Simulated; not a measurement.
# Tl6I2O2, r2SCAN: a self-consistent calculation at fixed positions

Program: an electronic-structure code (development build), plane waves with its own PAW datasets. The cell is a known structure type with other elements put in, at an estimated volume, with no exact symmetry. It was generated, and needn't be a real material.

## Input

Lengths are in Å, energies in eV and positions fractional. Keys for the starting density, mixing and convergence are left out.

```yaml
crystal:
  lattice:
    - [3.61767099, 6.1052211, 0.00051375]
    - [-3.47951235, 6.02545525, 0.00034481]
    - [0.00015116, 0.00044163, 6.35801746]
  atoms:
    - { symbol: Tl, position: [0.137716, 0.192964, 0.232619] }
    - { symbol: Tl, position: [0.806569, 0.394934, 0.755049] }
    - { symbol: Tl, position: [0.712678, 0.142544, 0.267941] }
    - { symbol: Tl, position: [0.881447, 0.856946, 0.739313] }
    - { symbol: Tl, position: [0.182237, 0.669466, 0.257367] }
    - { symbol: Tl, position: [0.325753, 0.874054, 0.704879] }
    - { symbol: I, position: [0.661701, 0.71051, 0.237151] }
    - { symbol: I, position: [0.335208, 0.36452, 0.782936] }
    - { symbol: O, position: [0.970589, 0.994362, 0.991477] }
    - { symbol: O, position: [0.976978, 0.97943, 0.50887] }
kpoints:
  mp_grid: { grid: [3, 3, 3], shift: [0.5, 0.0, 0.5] }
magnetization:
  spin_polarized: false
scf:
  occupations: { method: fermi_dirac }
  lower_state_search: "off"
hamiltonian:
  pseudopotentials: { kind: paw }
  xc: r2scan
basis:
  ecutwfc: 500
```

## Result

- Free energy: -84944.6371 eV per cell, -8494.4637 eV per atom (its zero depends on the PAW datasets)
- Energy extrapolated to zero smearing: -84944.6339 eV per cell
- Valence electrons: 124
- k-points at the start of the run: 14
- Spin: not polarised

Electrons near each atom are the smooth valence density's integral over a sphere (radii in Å: Tl 1.40, I 1.40, O 0.95). The spheres may overlap, only waves up to 11 Å⁻¹ are summed, and the values aren't ionic charges.

| Atom | Electrons |
|---|---|
| Tl 1 | 11.17 |
| Tl 2 | 11.16 |
| Tl 3 | 11.31 |
| Tl 4 | 11.60 |
| Tl 5 | 11.21 |
| Tl 6 | 11.19 |
| I 7 | 15.10 |
| I 8 | 15.10 |
| O 9 | 5.60 |
| O 10 | 5.71 |

Long-wave Fourier components of the smooth valence density, as its integral over the cell times exp(-iG·r), in electrons:

| h k l | d, Å | Re | Im |
|---|---|---|---|
| 0 0 1 | 6.358 | 0.28 | 0.07 |
| 1 0 0 | 6.186 | 11.6 | 2.16 |
| 0 1 0 | 6.065 | 9.09 | 4.62 |
| 1 1 0 | 6.064 | 9.79 | 4.36 |
| 1 0 1 | 4.434 | 7.82 | -1.13 |
| 1 0 -1 | 4.434 | -8.56 | 0.28 |
| 0 1 1 | 4.389 | 1.69 | -8.88 |
| 1 1 1 | 4.388 | -10.3 | 4.60 |
| 0 1 -1 | 4.388 | -10.7 | -0.14 |
| 1 1 -1 | 4.388 | 3.18 | -2.51 |
| 1 -1 0 | 3.548 | 18.0 | 5.30 |
| 2 1 0 | 3.547 | 18.4 | 5.27 |
| 1 2 0 | 3.479 | 15.9 | 0.52 |
| 0 0 2 | 3.179 | -53.4 | -1.14 |

This state isn't known to be the ground state.
